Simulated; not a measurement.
# Ni4Nb4B8, a composed functional: a self-consistent calculation at fixed positions

Program: an electronic-structure code (development build), plane waves with its own PAW datasets. The cell is a known structure type with other elements put in, then strained and with its atoms displaced. It was generated, and needn't be a real material.

## Input

Lengths are in Å, energies in eV and positions fractional. Keys for the starting density, mixing and convergence are left out.

```yaml
crystal:
  lattice:
    - [6.058345, 0.024789, -0.077837]
    - [0.012737, 3.081996, -0.026289]
    - [-0.105281, -0.069202, 8.347687]
  atoms:
    - { symbol: Ni, position: [0.04393, 0.227804, 0.619746] }
    - { symbol: Ni, position: [0.488908, 0.752057, 0.113943] }
    - { symbol: Ni, position: [0.51689, 0.238906, 0.886038] }
    - { symbol: Ni, position: [0.974712, 0.74681, 0.372931] }
    - { symbol: Nb, position: [0.135151, 0.225416, 0.125398] }
    - { symbol: Nb, position: [0.359765, 0.727294, 0.628698] }
    - { symbol: Nb, position: [0.653944, 0.315491, 0.378937] }
    - { symbol: Nb, position: [0.884869, 0.728388, 0.859855] }
    - { symbol: B, position: [0.192082, 0.234298, 0.82201] }
    - { symbol: B, position: [0.324484, 0.692391, 0.311076] }
    - { symbol: B, position: [0.664602, 0.216261, 0.655318] }
    - { symbol: B, position: [0.797572, 0.77261, 0.162733] }
    - { symbol: B, position: [0.231952, 0.199512, 0.407017] }
    - { symbol: B, position: [0.243312, 0.702875, 0.894028] }
    - { symbol: B, position: [0.73146, 0.281731, 0.086292] }
    - { symbol: B, position: [0.76149, 0.749385, 0.603865] }
kpoints:
  mp_grid: { grid: [3, 6, 2], shift: [0.0, 0.5, 0.5] }
magnetization:
  spin_polarized: false
scf:
  occupations: { method: gaussian, width: 0.0138 }
  lower_state_search: "off"
hamiltonian:
  pseudopotentials: { kind: paw }
  xc: { exchange: r2scan, correlation: pbesol }
basis:
  ecutwfc: 500
```

## Result

- Free energy: -42946.0825 eV per cell, -2684.1302 eV per atom (its zero depends on the PAW datasets)
- Energy extrapolated to zero smearing: -42946.0825 eV per cell
- Valence electrons: 148
- k-points at the start of the run: 18
- Spin: not polarised

Electrons near each atom are the smooth valence density's integral over a sphere (radii in Å: Ni 1.38, Nb 1.40, B 1.15). The spheres may overlap, only waves up to 11 Å⁻¹ are summed, and the values aren't ionic charges.

| Atom | Electrons |
|---|---|
| Ni 1 | 18.53 |
| Ni 2 | 18.61 |
| Ni 3 | 18.36 |
| Ni 4 | 18.43 |
| Nb 5 | 11.47 |
| Nb 6 | 11.60 |
| Nb 7 | 11.56 |
| Nb 8 | 11.59 |
| B 9 | 3.69 |
| B 10 | 3.29 |
| B 11 | 3.37 |
| B 12 | 3.50 |
| B 13 | 3.17 |
| B 14 | 3.52 |
| B 15 | 3.36 |
| B 16 | 3.43 |

Long-wave Fourier components of the smooth valence density, as its integral over the cell times exp(-iG·r), in electrons:

| h k l | d, Å | Re | Im |
|---|---|---|---|
| 0 0 1 | 8.345 | 0.66 | 0.86 |
| 1 0 0 | 6.057 | 1.04 | -1.74 |
| 1 0 -1 | 4.962 | -31.5 | 0.30 |
| 1 0 1 | 4.844 | -23.4 | 0.19 |
| 0 0 2 | 4.172 | 1.45 | -0.74 |
| 1 0 -2 | 3.477 | 16.4 | -1.84 |
| 1 0 2 | 3.396 | -24.7 | 2.58 |
| 0 1 0 | 3.082 | -1.04 | 0.70 |
| 2 0 0 | 3.028 | 38.4 | -4.43 |
| 0 1 -1 | 2.907 | -18.2 | -1.96 |
| 0 1 1 | 2.875 | 21.3 | 2.09 |
| 2 0 -1 | 2.870 | 8.92 | 0.59 |
| 2 0 1 | 2.824 | 0.79 | 1.48 |
| 0 0 3 | 2.782 | 2.42 | -0.48 |

This state isn't known to be the ground state.
